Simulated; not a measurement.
# Ga10Mn4, PBE: a self-consistent calculation at fixed positions

Program: an electronic-structure code (development build), plane waves with its own PAW datasets. The cell is a crystal's, with a point defect. It was generated, and needn't be a real material.

## Input

Lengths are in Å, energies in eV and positions fractional. Keys for the starting density, mixing and convergence are left out.

```yaml
crystal:
  lattice:
    - [8.701034, -0.188615, 0.122232]
    - [-0.188615, 8.683274, -0.147893]
    - [0.037383, -0.045231, 2.737592]
  atoms:
    - { symbol: Ga, position: [0.506316, 0.003559, 0.011094] }
    - { symbol: Ga, position: [0.994712, 0.513427, 0.01423] }
    - { symbol: Ga, position: [0.208746, 0.072182, 0.98938] }
    - { symbol: Ga, position: [0.955907, 0.195901, 0.963273] }
    - { symbol: Ga, position: [0.803144, 0.943947, 0.970907] }
    - { symbol: Ga, position: [0.082323, 0.800468, 0.947416] }
    - { symbol: Ga, position: [0.705362, 0.440873, 0.002361] }
    - { symbol: Mn, position: [0.442757, 0.301321, 0.004784] }
    - { symbol: Ga, position: [0.304366, 0.567528, 0.972883] }
    - { symbol: Ga, position: [0.580718, 0.714239, 0.006428] }
    - { symbol: Ga, position: [0.689359, 0.186822, 0.445318] }
    - { symbol: Mn, position: [0.808455, 0.705993, 0.496917] }
    - { symbol: Mn, position: [0.308806, 0.815599, 0.426541] }
    - { symbol: Mn, position: [0.172663, 0.32087, 0.472509] }
kpoints:
  mp_grid: { grid: [2, 2, 7], shift: [0.0, 0.0, 0.0] }
magnetization:
  spin_polarized: false
scf:
  occupations: { method: fermi_dirac }
  lower_state_search: "off"
hamiltonian:
  pseudopotentials: { kind: paw }
  xc: pbe
basis:
  ecutwfc: 420
```

## Result

- Free energy: -53422.8805 eV per cell, -3815.9200 eV per atom (its zero depends on the PAW datasets)
- Energy extrapolated to zero smearing: -53422.6029 eV per cell
- Valence electrons: 190
- k-points at the start of the run: 16
- Spin: not polarised

Electrons near each atom are the smooth valence density's integral over a sphere (radii in Å: Ga 1.40, Mn 1.40). The spheres may overlap, only waves up to 11 Å⁻¹ are summed, and the values aren't ionic charges.

| Atom | Electrons |
|---|---|
| Ga 1 | 12.33 |
| Ga 2 | 12.21 |
| Ga 3 | 12.26 |
| Ga 4 | 12.35 |
| Ga 5 | 12.38 |
| Ga 6 | 12.32 |
| Ga 7 | 12.26 |
| Mn 8 | 14.42 |
| Ga 9 | 12.19 |
| Ga 10 | 12.32 |
| Ga 11 | 12.36 |
| Mn 12 | 14.75 |
| Mn 13 | 14.72 |
| Mn 14 | 14.69 |

Long-wave Fourier components of the smooth valence density, as its integral over the cell times exp(-iG·r), in electrons:

| h k l | d, Å | Re | Im |
|---|---|---|---|
| 1 0 0 | 8.693 | 0.13 | -2.10 |
| 0 1 0 | 8.674 | 1.07 | 1.34 |
| 1 -1 0 | 6.275 | -1.73 | -0.24 |
| 1 1 0 | 6.013 | -8.10 | 0.65 |
| 2 0 0 | 4.346 | -17.4 | -3.12 |
| 0 2 0 | 4.337 | -20.0 | 2.57 |
| 2 -1 0 | 3.954 | 9.47 | 8.85 |
| 1 -2 0 | 3.949 | -10.3 | 4.36 |
| 2 1 0 | 3.821 | -10.9 | -8.39 |
| 1 2 0 | 3.816 | 10.7 | -0.86 |
| 2 -2 0 | 3.138 | -4.14 | 6.13 |
| 2 2 0 | 3.006 | -1.31 | 3.57 |
| 3 0 0 | 2.897 | -0.55 | -2.78 |
| 0 3 0 | 2.891 | -1.44 | -5.12 |

This state isn't known to be the ground state.
